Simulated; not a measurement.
# FZr, HSE06: a self-consistent calculation at fixed positions

Program: an electronic-structure code (development build), plane waves with its own PAW datasets. The cell is a known structure type with other elements put in, then strained and with its atoms displaced. It was generated, and needn't be a real material.

## Input

Lengths are in Å, energies in eV and positions fractional. Keys for the starting density, mixing and convergence are left out.

```yaml
crystal:
  lattice:
    - [3.13844, -0.000304, -0.000376]
    - [-1.569483, 2.718107, 0.000455]
    - [-0.000387, 0.000316, 3.221897]
  atoms:
    - { symbol: F, position: [0.009726, 0.006749, 0.022102] }
    - { symbol: Zr, position: [0.316562, 0.668986, 0.504058] }
kpoints:
  mp_grid: { grid: [4, 4, 4], shift: [0, 0, 0] }
magnetization:
  spin_polarized: false
scf:
  occupations: { method: fermi_dirac }
hamiltonian:
  pseudopotentials: { kind: paw }
  xc: hse06
basis:
  ecutwfc: 420
```

## Result

The hybrid ran on the mesh above. Its free energy and density were then corrected to a 7×7×6 mesh, by adding the change that a PBE run showed between the two meshes.

- Free energy: -4993.6763 eV per cell, -2496.8381 eV per atom (its zero depends on the PAW datasets)
- Valence electrons: 19
- k-points at the start of the run: 36
- Spin: not polarised

Electrons near each atom are the smooth valence density's integral over a sphere (radii in Å: F 0.96, Zr 1.40). The spheres may overlap, only waves up to 11 Å⁻¹ are summed, and the values aren't ionic charges.

| Atom | Electrons |
|---|---|
| F 1 | 6.78 |
| Zr 2 | 10.14 |

Long-wave Fourier components of the smooth valence density, as its integral over the cell times exp(-iG·r), in electrons:

| h k l | d, Å | Re | Im |
|---|---|---|---|
| 0 0 1 | 3.222 | -1.07 | -0.61 |
| 1 -1 0 | 2.718 | 1.89 | 3.97 |
| 0 1 0 | 2.718 | 2.46 | 4.24 |
| 1 0 0 | 2.718 | 2.89 | -4.99 |
| 1 -1 -1 | 2.078 | 6.27 | -2.08 |
| 0 1 1 | 2.078 | 5.72 | -3.68 |
| 1 0 -1 | 2.078 | 5.51 | 3.39 |
| 0 1 -1 | 2.077 | 5.91 | -2.44 |
| 1 -1 1 | 2.077 | 6.11 | -3.34 |
| 1 0 1 | 2.077 | 5.58 | 2.17 |
| 0 0 2 | 1.611 | 4.99 | -0.95 |
| 1 -2 0 | 1.569 | 4.62 | 0.30 |
| 2 -1 0 | 1.569 | 4.59 | 0.15 |
| 1 1 0 | 1.569 | 4.63 | -0.14 |

This state isn't known to be the ground state.
